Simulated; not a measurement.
# Ir4Ce4Ge4, r2SCAN: a self-consistent calculation at fixed positions

Program: an electronic-structure code (development build), plane waves with its own PAW datasets. The cell is a known structure type with other elements put in, at an estimated volume. It was generated, and needn't be a real material.

## Input

Lengths are in Å, energies in eV and positions fractional. Keys for the starting density, mixing and convergence are left out.

```yaml
crystal:
  lattice:
    - [7.462552, 0.0, 0.0]
    - [0.0, 4.487175, 0.0]
    - [0.0, 0.0, 7.153161]
  atoms:
    - { symbol: Ir, position: [0.63935, 0.25, 0.42977] }
    - { symbol: Ir, position: [0.86065, 0.75, 0.92977] }
    - { symbol: Ir, position: [0.13935, 0.25, 0.07023] }
    - { symbol: Ir, position: [0.36065, 0.75, 0.57023] }
    - { symbol: Ce, position: [0.98464, 0.25, 0.6748] }
    - { symbol: Ce, position: [0.51536, 0.75, 0.1748] }
    - { symbol: Ce, position: [0.48464, 0.25, 0.8252] }
    - { symbol: Ce, position: [0.01536, 0.75, 0.3252] }
    - { symbol: Ge, position: [0.30369, 0.25, 0.39051] }
    - { symbol: Ge, position: [0.19631, 0.75, 0.89051] }
    - { symbol: Ge, position: [0.80369, 0.25, 0.10949] }
    - { symbol: Ge, position: [0.69631, 0.75, 0.60949] }
kpoints:
  mp_grid: { grid: [3, 4, 3], shift: [0.5, 0.0, 0.5] }
magnetization:
  spin_polarized: false
scf:
  occupations: { method: fermi_dirac, width: 0.0139 }
  lower_state_search: standard
hamiltonian:
  pseudopotentials: { kind: paw }
  xc: r2scan
basis:
  ecutwfc: 500
```

## Result

- Free energy: -91375.5715 eV per cell, -7614.6310 eV per atom (its zero depends on the PAW datasets)
- Energy extrapolated to zero smearing: -91375.5629 eV per cell
- Valence electrons: 172
- k-points at the start of the run: 12
- Spin: not polarised

Electrons near each atom are the smooth valence density's integral over a sphere (radii in Å: Ir 1.40, Ce 1.40, Ge 1.40). The spheres may overlap, only waves up to 11 Å⁻¹ are summed, and the values aren't ionic charges.

| Atom | Electrons |
|---|---|
| Ir 1 | 16.07 |
| Ir 2 | 16.07 |
| Ir 3 | 16.07 |
| Ir 4 | 16.07 |
| Ce 5 | 9.42 |
| Ce 6 | 9.42 |
| Ce 7 | 9.42 |
| Ce 8 | 9.42 |
| Ge 9 | 13.26 |
| Ge 10 | 13.26 |
| Ge 11 | 13.26 |
| Ge 12 | 13.26 |

Long-wave Fourier components of the smooth valence density, as its integral over the cell times exp(-iG·r), in electrons:

| h k l | d, Å | Re | Im |
|---|---|---|---|
| 1 0 1 | 5.164 | 29.9 | 0.00 |
| 1 0 -1 | 5.164 | 29.9 | 0.00 |
| 0 1 1 | 3.801 | -25.9 | 0.00 |
| 0 1 -1 | 3.801 | 25.9 | 0.00 |
| 2 0 0 | 3.731 | -18.2 | 0.00 |
| 0 0 2 | 3.577 | 23.7 | 0.00 |
| 1 1 1 | 3.387 | -1.85 | 0.00 |
| 1 1 -1 | 3.387 | -1.85 | 0.00 |
| 1 -1 1 | 3.387 | 1.85 | 0.00 |
| 1 -1 -1 | 3.387 | 1.85 | 0.00 |
| 2 0 1 | 3.308 | -5.89 | 0.00 |
| 2 0 -1 | 3.308 | 5.89 | 0.00 |
| 1 0 2 | 3.225 | 13.6 | 0.00 |
| 1 0 -2 | 3.225 | -13.6 | 0.00 |

This state isn't known to be the ground state.
